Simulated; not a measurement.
# Ru4Sc2, PBE: a self-consistent calculation at fixed positions

Program: an electronic-structure code (development build), plane waves with its own PAW datasets. The cell is a known structure type with other elements put in, then strained and with its atoms displaced. It was generated, and needn't be a real material.

## Input

Lengths are in Å, energies in eV and positions fractional. Keys for the starting density, mixing and convergence are left out.

```yaml
crystal:
  lattice:
    - [-0.047995, 3.612319, 3.582491]
    - [3.590766, -0.036941, 3.571436]
    - [3.579801, 3.5903, -0.025976]
  atoms:
    - { symbol: Ru, position: [0.625411, 0.623679, 0.613693] }
    - { symbol: Ru, position: [0.114728, 0.618594, 0.626188] }
    - { symbol: Ru, position: [0.703831, 0.545733, 0.104347] }
    - { symbol: Ru, position: [0.592804, 0.13015, 0.601463] }
    - { symbol: Sc, position: [0.000389, 0.987108, 0.985008] }
    - { symbol: Sc, position: [0.220783, 0.260532, 0.26626] }
kpoints:
  mp_grid: { grid: [4, 4, 4], shift: [0.5, 0.0, 0.0] }
magnetization:
  spin_polarized: false
scf:
  occupations: { method: fermi_dirac }
  lower_state_search: "off"
hamiltonian:
  pseudopotentials: { kind: paw }
  xc: pbe
basis:
  ecutwfc: 420
```

## Result

- Free energy: -27787.4582 eV per cell, -4631.2430 eV per atom (its zero depends on the PAW datasets)
- Energy extrapolated to zero smearing: -27787.3674 eV per cell
- Valence electrons: 86
- k-points at the start of the run: 32
- Spin: not polarised

Electrons near each atom are the smooth valence density's integral over a sphere (radii in Å: Ru 1.40, Sc 1.40). The spheres may overlap, only waves up to 11 Å⁻¹ are summed, and the values aren't ionic charges.

| Atom | Electrons |
|---|---|
| Ru 1 | 15.53 |
| Ru 2 | 15.61 |
| Ru 3 | 15.68 |
| Ru 4 | 15.55 |
| Sc 5 | 9.72 |
| Sc 6 | 9.75 |

Long-wave Fourier components of the smooth valence density, as its integral over the cell times exp(-iG·r), in electrons:

| h k l | d, Å | Re | Im |
|---|---|---|---|
| 1 0 0 | 4.195 | -3.59 | 11.1 |
| 0 1 0 | 4.178 | -13.6 | 4.00 |
| 0 0 1 | 4.162 | -10.7 | 9.24 |
| 1 1 1 | 4.122 | -4.88 | -11.2 |
| 1 0 1 | 3.619 | 7.99 | 0.03 |
| 0 1 1 | 3.609 | -6.64 | 0.33 |
| 1 1 0 | 3.590 | -2.95 | -0.51 |
| 1 -1 0 | 2.577 | 7.16 | -8.21 |
| 1 0 -1 | 2.558 | 12.1 | 5.08 |
| 0 1 -1 | 2.554 | 11.4 | -1.45 |
| 2 1 1 | 2.543 | 9.06 | 1.21 |
| 1 1 2 | 2.535 | 9.93 | 2.00 |
| 1 2 1 | 2.532 | 9.17 | 3.99 |
| 1 -1 -1 | 2.191 | 13.0 | 6.97 |

This state isn't known to be the ground state.
